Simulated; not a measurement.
# V2F6, PBE: a self-consistent calculation at fixed positions

Program: an electronic-structure code (development build), plane waves with its own PAW datasets. The cell is a known structure type with other elements put in, at an estimated volume. It was generated, and needn't be a real material.

## Input

Lengths are in Å, energies in eV and positions fractional. Keys for the starting density, mixing and convergence are left out.

```yaml
crystal:
  lattice:
    - [0.0, -2.807743, 4.123234]
    - [2.290653, -1.623667, -4.123234]
    - [3.14109, 1.623667, 4.123234]
  atoms:
    - { symbol: V, position: [0.0, 0.0, 0.0], spin: 2, spin_axis: [1.0, 0.0, 0.0] }
    - { symbol: V, position: [0.5, 0.5, 0.5], spin: 2, spin_axis: [-0.5, 0.86602, 0.0] }
    - { symbol: F, position: [0.4, 0.9, 0.75] }
    - { symbol: F, position: [0.1, 0.25, 0.75] }
    - { symbol: F, position: [0.75, 0.6, 0.75] }
    - { symbol: F, position: [0.6, 0.1, 0.25] }
    - { symbol: F, position: [0.9, 0.75, 0.25] }
    - { symbol: F, position: [0.25, 0.4, 0.25] }
kpoints:
  mp_grid: { grid: [5, 5, 4], shift: [0.0, 0.0, 0.5] }
magnetization:
  noncollinear: true
  spin_orbit: false
scf:
  occupations: { method: fermi_dirac }
hamiltonian:
  pseudopotentials: { kind: paw }
  xc: pbe
basis:
  ecutwfc: 420
```

## Result

- Free energy: -10681.1812 eV per cell, -1335.1476 eV per atom (its zero depends on the PAW datasets)
- Energy extrapolated to zero smearing: -10681.0792 eV per cell
- Valence electrons: 68
- k-points at the start of the run: 30
- Spin: spinor wavefunctions
- Total spin moment of the cell: about (2.0, 3.5, 0.0) μB

Electrons near each atom are the smooth valence density's integral over a sphere (radii in Å: V 1.40, F 0.96). The spheres may overlap, only waves up to 11 Å⁻¹ are summed, and the values aren't ionic charges. The spin moments are the program's own, under a smooth weight round each atom that overlaps its neighbours', so an atom can show some of a neighbour's spin and they needn't add up to the total.

| Atom | Electrons | Spin moment (x, y, z), μB |
|---|---|---|
| V 1 | 12.49 | 0.86, 1.50, 0.00 |
| V 2 | 12.49 | 0.87, 1.50, 0.00 |
| F 3 | 6.71 | 0.09, 0.15, 0.00 |
| F 4 | 6.71 | 0.09, 0.15, 0.00 |
| F 5 | 6.71 | 0.09, 0.15, 0.00 |
| F 6 | 6.71 | 0.09, 0.15, 0.00 |
| F 7 | 6.71 | 0.09, 0.15, 0.00 |
| F 8 | 6.71 | 0.09, 0.15, 0.00 |

Long-wave Fourier components of the smooth valence density, as its integral over the cell times exp(-iG·r), in electrons:

| h k l | d, Å | Re | Im |
|---|---|---|---|
| 0 1 -1 | 3.663 | 20.4 | 0.00 |
| 1 0 1 | 3.663 | 20.4 | 0.00 |
| 1 -1 0 | 3.663 | 20.4 | 0.00 |
| 0 1 1 | 2.698 | 13.4 | 0.00 |
| 1 0 -1 | 2.698 | 13.4 | 0.00 |
| 1 -1 2 | 2.698 | 13.4 | 0.00 |
| 2 -1 1 | 2.494 | -0.13 | 0.00 |
| 1 1 0 | 2.494 | -0.13 | 0.00 |
| 1 -2 1 | 2.494 | -0.13 | 0.00 |
| 0 0 2 | 2.303 | -14.0 | 0.00 |
| 1 1 1 | 2.193 | 22.5 | 0.00 |
| 2 -1 0 | 2.193 | 22.5 | 0.00 |
| 2 -1 2 | 2.193 | -22.5 | 0.00 |
| 1 1 -1 | 2.193 | -22.5 | 0.00 |

This state isn't known to be the ground state.
